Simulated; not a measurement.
# Pb8Pt2, PBE0: a self-consistent calculation at fixed positions

Program: an electronic-structure code (development build), plane waves with its own PAW datasets. The cell matches entry 1539051 of the Crystallography Open Database, at 1.026 times its volume per atom.

## Input

Lengths are in Å, energies in eV and positions fractional. Keys for the starting density, mixing and convergence are left out.

```yaml
crystal:
  lattice:
    - [6.722291, 0.0, 0.0]
    - [0.0, 6.722291, 0.0]
    - [0.0, 0.0, 6.030291]
  atoms:
    - { symbol: Pb, position: [0.175, 0.675, 0.255] }
    - { symbol: Pb, position: [0.325, 0.175, 0.255] }
    - { symbol: Pb, position: [0.825, 0.325, 0.255] }
    - { symbol: Pb, position: [0.675, 0.825, 0.255] }
    - { symbol: Pb, position: [0.175, 0.325, 0.745] }
    - { symbol: Pb, position: [0.325, 0.825, 0.745] }
    - { symbol: Pb, position: [0.825, 0.675, 0.745] }
    - { symbol: Pb, position: [0.675, 0.175, 0.745] }
    - { symbol: Pt, position: [0.0, 0.0, 0.0] }
    - { symbol: Pt, position: [0.5, 0.5, 0.0] }
kpoints:
  mp_grid: { grid: [2, 2, 2], shift: [0, 0, 0] }
magnetization:
  spin_polarized: false
scf:
  occupations: { method: fermi_dirac, width: 0.0102 }
hamiltonian:
  pseudopotentials: { kind: paw }
  xc: pbe0
basis:
  ecutwfc: 420
```

## Result

The hybrid ran on the mesh above. Its free energy and density were then corrected to a 3×3×3 mesh, by adding the change that a PBE run showed between the two meshes.

- Free energy: -120302.4523 eV per cell, -12030.2452 eV per atom (its zero depends on the PAW datasets)
- Valence electrons: 148
- k-points at the start of the run: 6
- Spin: not polarised

Electrons near each atom are the smooth valence density's integral over a sphere (radii in Å: Pb 1.40, Pt 1.40). The spheres may overlap, only waves up to 11 Å⁻¹ are summed, and the values aren't ionic charges.

| Atom | Electrons |
|---|---|
| Pb 1 | 11.99 |
| Pb 2 | 11.99 |
| Pb 3 | 11.99 |
| Pb 4 | 11.99 |
| Pb 5 | 11.99 |
| Pb 6 | 11.99 |
| Pb 7 | 11.99 |
| Pb 8 | 11.99 |
| Pt 9 | 17.02 |
| Pt 10 | 17.02 |

Long-wave Fourier components of the smooth valence density, as the integral over the cell of the density times exp(-iG·r), in electrons:

| h k l | d, Å | Re | Im |
|---|---|---|---|
| 0 0 1 | 6.030 | 28.7 | 0.00 |
| 1 1 0 | 4.753 | 11.8 | 0.00 |
| 1 -1 0 | 4.753 | 11.8 | 0.00 |
| 1 1 1 | 3.733 | 26.4 | 0.00 |
| 1 1 -1 | 3.733 | 26.4 | 0.00 |
| 1 -1 1 | 3.733 | 26.4 | 0.00 |
| 1 -1 -1 | 3.733 | 26.4 | 0.00 |
| 0 2 0 | 3.361 | -15.1 | 0.00 |
| 2 0 0 | 3.361 | -15.1 | 0.00 |
| 0 0 2 | 3.015 | -38.0 | 0.00 |
| 0 2 1 | 2.936 | 22.5 | 0.00 |
| 0 2 -1 | 2.936 | 22.5 | 0.00 |
| 2 0 1 | 2.936 | 22.5 | 0.00 |
| 2 0 -1 | 2.936 | 22.5 | 0.00 |

This state isn't known to be the ground state.
